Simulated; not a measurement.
# Al4Be, a composed functional: a self-consistent calculation at fixed positions

Program: an electronic-structure code (development build), plane waves with its own PAW datasets. The cell is a crystal's, with a point defect. It was generated, and needn't be a real material.

## Input

Lengths are in Å, energies in eV and positions fractional. Keys for the starting density, mixing and convergence are left out.

```yaml
crystal:
  lattice:
    - [-4.046172, -0.030453, -0.037601]
    - [0.037601, -0.007874, 4.094603]
    - [2.072339, 4.192153, 2.058228]
  atoms:
    - { symbol: Al, position: [0.020869, 0.003232, 0.997613] }
    - { symbol: Al, position: [0.506004, 0.489394, 0.001866] }
    - { symbol: Al, position: [0.757898, 0.733985, 0.510889] }
    - { symbol: Al, position: [0.246084, 0.247554, 0.492005] }
    - { symbol: Be, position: [0.518377, 0.055278, 0.944584] }
kpoints:
  mp_grid: { grid: [5, 5, 4], shift: [0.0, 0.0, 0.0] }
magnetization:
  spin_polarized: false
scf:
  occupations: { method: tetrahedron }
  lower_state_search: "off"
hamiltonian:
  pseudopotentials: { kind: paw }
  xc: { exchange: { rpbe: 0.4, pbe: 0.6 }, correlation: pbe }
basis:
  ecutwfc: 420
```

## Result

- Free energy: -2244.3194 eV per cell, -448.8639 eV per atom (its zero depends on the PAW datasets)
- Valence electrons: 14
- k-points at the start of the run: 51
- Spin: not polarised

Electrons near each atom are the smooth valence density's integral over a sphere (radii in Å: Al 1.40, Be 1.31). The spheres may overlap, only waves up to 11 Å⁻¹ are summed, and the values aren't ionic charges.

| Atom | Electrons |
|---|---|
| Al 1 | 2.46 |
| Al 2 | 2.43 |
| Al 3 | 2.13 |
| Al 4 | 2.36 |
| Be 5 | 3.10 |

Long-wave Fourier components of the smooth valence density, as its integral over the cell times exp(-iG·r), in electrons:

| h k l | d, Å | Re | Im |
|---|---|---|---|
| 0 0 1 | 4.181 | 1.19 | 0.47 |
| 0 1 0 | 3.683 | 0.94 | -0.51 |
| 0 1 1 | 3.671 | 1.05 | -0.06 |
| 1 0 -1 | 3.663 | -0.92 | 0.38 |
| 1 0 0 | 3.620 | -0.99 | 0.01 |
| 1 -1 -1 | 2.905 | -0.74 | 0.04 |
| 1 1 0 | 2.851 | -0.62 | 0.27 |
| 1 -1 -2 | 2.394 | -0.11 | 0.17 |
| 1 -1 0 | 2.377 | -0.19 | -0.14 |
| 1 1 -1 | 2.370 | -0.07 | 0.31 |
| 1 1 1 | 2.341 | -0.27 | 0.03 |
| 1 0 -2 | 2.311 | -0.18 | 0.26 |
| 0 1 -1 | 2.308 | 0.20 | -0.25 |
| 0 1 2 | 2.300 | 0.26 | 0.09 |

This state isn't known to be the ground state.
